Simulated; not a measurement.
# S2LuRb, r2SCAN: a self-consistent calculation at fixed positions

Program: an electronic-structure code (development build), plane waves with its own PAW datasets. The cell is a known structure type with other elements put in, at an estimated volume. It was generated, and needn't be a real material.

## Input

Lengths are in Å, energies in eV and positions fractional. Keys for the starting density, mixing and convergence are left out.

```yaml
crystal:
  lattice:
    - [4.0413, 0.0, 0.0]
    - [-2.02065, 3.499873, 0.0]
    - [0.0, -2.333246, 7.703397]
  atoms:
    - { symbol: S, position: [0.23179, 0.46358, 0.69537] }
    - { symbol: S, position: [0.76821, 0.53642, 0.30463] }
    - { symbol: Lu, position: [0.5, 0.0, 0.5] }
    - { symbol: Rb, position: [0.0, 0.0, 0.0] }
kpoints:
  mp_grid: { grid: [5, 5, 3], shift: [0.0, 0.0, 0.0] }
magnetization:
  spin_polarized: false
scf:
  occupations: { method: fermi_dirac, width: 0.0128 }
  lower_state_search: "off"
hamiltonian:
  pseudopotentials: { kind: paw }
  xc: r2scan
basis:
  ecutwfc: 500
```

## Result

- Free energy: -19841.6940 eV per cell, -4960.4235 eV per atom (its zero depends on the PAW datasets)
- Energy extrapolated to zero smearing: -19841.6940 eV per cell
- Valence electrons: 46
- k-points at the start of the run: 24
- Spin: not polarised

Electrons near each atom are the smooth valence density's integral over a sphere (radii in Å: S 1.32, Lu 1.40, Rb 1.40). The spheres may overlap, only waves up to 11 Å⁻¹ are summed, and the values aren't ionic charges.

| Atom | Electrons |
|---|---|
| S 1 | 5.39 |
| S 2 | 5.39 |
| Lu 3 | 22.70 |
| Rb 4 | 7.50 |

Long-wave Fourier components of the smooth valence density, as its integral over the cell times exp(-iG·r), in electrons:

| h k l | d, Å | Re | Im |
|---|---|---|---|
| 0 0 1 | 7.703 | -19.1 | 0.00 |
| 0 0 2 | 3.852 | 18.8 | 0.00 |
| 1 0 0 | 3.460 | -12.7 | 0.00 |
| 1 -1 0 | 3.460 | -12.7 | 0.00 |
| 0 1 -1 | 3.460 | -12.7 | 0.00 |
| 0 1 0 | 3.350 | 16.7 | 0.00 |
| 1 0 -1 | 3.350 | 16.7 | 0.00 |
| 1 -1 1 | 3.350 | 16.7 | 0.00 |
| 0 1 -2 | 2.994 | 26.1 | 0.00 |
| 1 0 1 | 2.994 | 26.1 | 0.00 |
| 1 -1 -1 | 2.994 | 26.1 | 0.00 |
| 0 1 1 | 2.790 | -10.1 | 0.00 |
| 1 0 -2 | 2.790 | -10.1 | 0.00 |
| 1 -1 2 | 2.790 | -10.1 | 0.00 |

This state isn't known to be the ground state.
